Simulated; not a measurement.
# O7SrNbBeLi2, PBE: a self-consistent calculation at fixed positions

Program: an electronic-structure code (development build), plane waves with its own PAW datasets. The cell is a crystal's, with a point defect. It was generated, and needn't be a real material.

## Input

Lengths are in Å, energies in eV and positions fractional. Keys for the starting density, mixing and convergence are left out.

```yaml
crystal:
  lattice:
    - [-2.785748, 2.722677, -0.043756]
    - [2.989964, 0.063249, 8.90801]
    - [2.871399, 2.808214, 0.056494]
  atoms:
    - { symbol: O, position: [0.308236, 0.569142, 0.759658] }
    - { symbol: O, position: [0.740118, 0.433031, 0.219797] }
    - { symbol: Sr, position: [0.015432, 0.005212, 0.008557] }
    - { symbol: O, position: [0.523538, 0.978149, 0.506912] }
    - { symbol: Nb, position: [0.38278, 0.767095, 0.594318] }
    - { symbol: Be, position: [0.636704, 0.232145, 0.395054] }
    - { symbol: Li, position: [0.253056, 0.485281, 0.235609] }
    - { symbol: Li, position: [0.732116, 0.480471, 0.762899] }
    - { symbol: O, position: [0.073523, 0.201102, 0.355597] }
    - { symbol: O, position: [0.446228, 0.78458, 0.14149] }
    - { symbol: O, position: [0.87866, 0.779819, 0.607985] }
    - { symbol: O, position: [0.615654, 0.226225, 0.889024] }
kpoints:
  mp_grid: { grid: [5, 2, 5], shift: [0.5, 0.5, 0.5] }
magnetization:
  spin_polarized: false
scf:
  occupations: { method: fermi_dirac }
  lower_state_search: "off"
hamiltonian:
  pseudopotentials: { kind: paw }
  xc: pbe
basis:
  ecutwfc: 420
```

## Result

- Free energy: -12574.6021 eV per cell, -1047.8835 eV per atom (its zero depends on the PAW datasets)
- Energy extrapolated to zero smearing: -12574.4237 eV per cell
- Valence electrons: 73
- k-points at the start of the run: 25
- Spin: not polarised

Electrons near each atom are the smooth valence density's integral over a sphere (radii in Å: O 0.95, Sr 1.40, Nb 1.40, Be 1.31, Li 1.40). The spheres may overlap, only waves up to 11 Å⁻¹ are summed, and the values aren't ionic charges.

| Atom | Electrons |
|---|---|
| O 1 | 5.80 |
| O 2 | 5.55 |
| Sr 3 | 8.04 |
| O 4 | 5.68 |
| Nb 5 | 12.99 |
| Be 6 | 2.25 |
| Li 7 | 3.39 |
| Li 8 | 3.53 |
| O 9 | 5.45 |
| O 10 | 5.80 |
| O 11 | 5.79 |
| O 12 | 5.42 |

Long-wave Fourier components of the smooth valence density, as its integral over the cell times exp(-iG·r), in electrons:

| h k l | d, Å | Re | Im |
|---|---|---|---|
| 0 1 0 | 8.854 | 4.97 | 10.1 |
| 0 2 0 | 4.427 | -5.91 | 3.24 |
| 0 1 1 | 3.939 | -11.1 | -9.90 |
| 0 0 1 | 3.891 | -4.96 | 2.64 |
| 1 -1 0 | 3.820 | -6.58 | 8.19 |
| 1 0 0 | 3.785 | -8.48 | -1.51 |
| 0 2 1 | 3.364 | 13.2 | -4.97 |
| 1 -2 0 | 3.284 | 12.4 | 5.58 |
| 0 1 -1 | 3.277 | 5.96 | -7.53 |
| 1 1 0 | 3.218 | 10.5 | -8.30 |
| 0 3 0 | 2.951 | -10.1 | -6.26 |
| 1 -1 -1 | 2.826 | 2.42 | -2.70 |
| 1 0 1 | 2.764 | 3.26 | -1.32 |
| 1 -2 -1 | 2.721 | 1.70 | -6.08 |

This state isn't known to be the ground state.
